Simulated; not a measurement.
# Rh3Pa, PBE with spin-orbit coupling: a self-consistent calculation at fixed positions

Program: an electronic-structure code (development build), plane waves with its own PAW datasets. The cell is strained, with displaced atoms. It was generated, and needn't be a real material.

## Input

Lengths are in Å, energies in eV and positions fractional. Keys for the starting density, mixing and convergence are left out.

```yaml
crystal:
  lattice:
    - [3.933646, -0.033544, 0.086093]
    - [-0.033544, 4.126878, -0.088182]
    - [0.086093, -0.088182, 3.863155]
  atoms:
    - { symbol: Rh, position: [0.991673, 0.470303, 0.521764] }
    - { symbol: Rh, position: [0.499869, 0.030939, 0.52292] }
    - { symbol: Rh, position: [0.47034, 0.470678, 0.01005] }
    - { symbol: Pa, position: [0.974037, 0.974809, 0.98775] }
kpoints:
  mp_grid: { grid: [5, 5, 5], shift: [0.5, 0.5, 0.5] }
magnetization:
  noncollinear: true
  spin_orbit: true
scf:
  occupations: { method: gaussian, width: 0.0242 }
hamiltonian:
  pseudopotentials: { kind: paw_fr }
  xc: pbe
basis:
  ecutwfc: 420
```

## Result

- Free energy: -32943.6316 eV per cell, -8235.9079 eV per atom (its zero depends on the PAW datasets)
- Energy extrapolated to zero smearing: -32943.6307 eV per cell
- Valence electrons: 64
- k-points at the start of the run: 63
- Spin: spinor wavefunctions, with every site's spin moment under 0.01 μB

Electrons near each atom are the smooth valence density's integral over a sphere (radii in Å: Rh 1.40, Pa 1.40). The spheres may overlap, only waves up to 11 Å⁻¹ are summed, and the values aren't ionic charges.

| Atom | Electrons |
|---|---|
| Rh 1 | 16.60 |
| Rh 2 | 16.67 |
| Rh 3 | 16.57 |
| Pa 4 | 10.09 |

Long-wave Fourier components of the smooth valence density, as its integral over the cell times exp(-iG·r), in electrons:

| h k l | d, Å | Re | Im |
|---|---|---|---|
| 0 1 0 | 4.123 | -5.69 | -6.25 |
| 1 0 0 | 3.930 | -5.75 | -0.57 |
| 0 0 1 | 3.858 | -5.67 | 3.32 |
| 0 1 -1 | 2.880 | -6.22 | 1.59 |
| 1 -1 0 | 2.867 | -5.72 | -0.54 |
| 1 1 0 | 2.824 | -6.42 | 4.55 |
| 1 0 1 | 2.815 | -6.09 | -0.84 |
| 0 1 1 | 2.758 | -5.46 | 3.52 |
| 1 0 -1 | 2.695 | -5.57 | -2.53 |
| 1 -1 1 | 2.373 | 27.7 | -2.12 |
| 1 1 1 | 2.280 | 25.4 | 1.53 |
| 1 1 -1 | 2.277 | 25.0 | 6.49 |
| 1 -1 -1 | 2.235 | 25.2 | 2.96 |
| 0 2 0 | 2.062 | 21.1 | 2.93 |

This state isn't known to be the ground state.
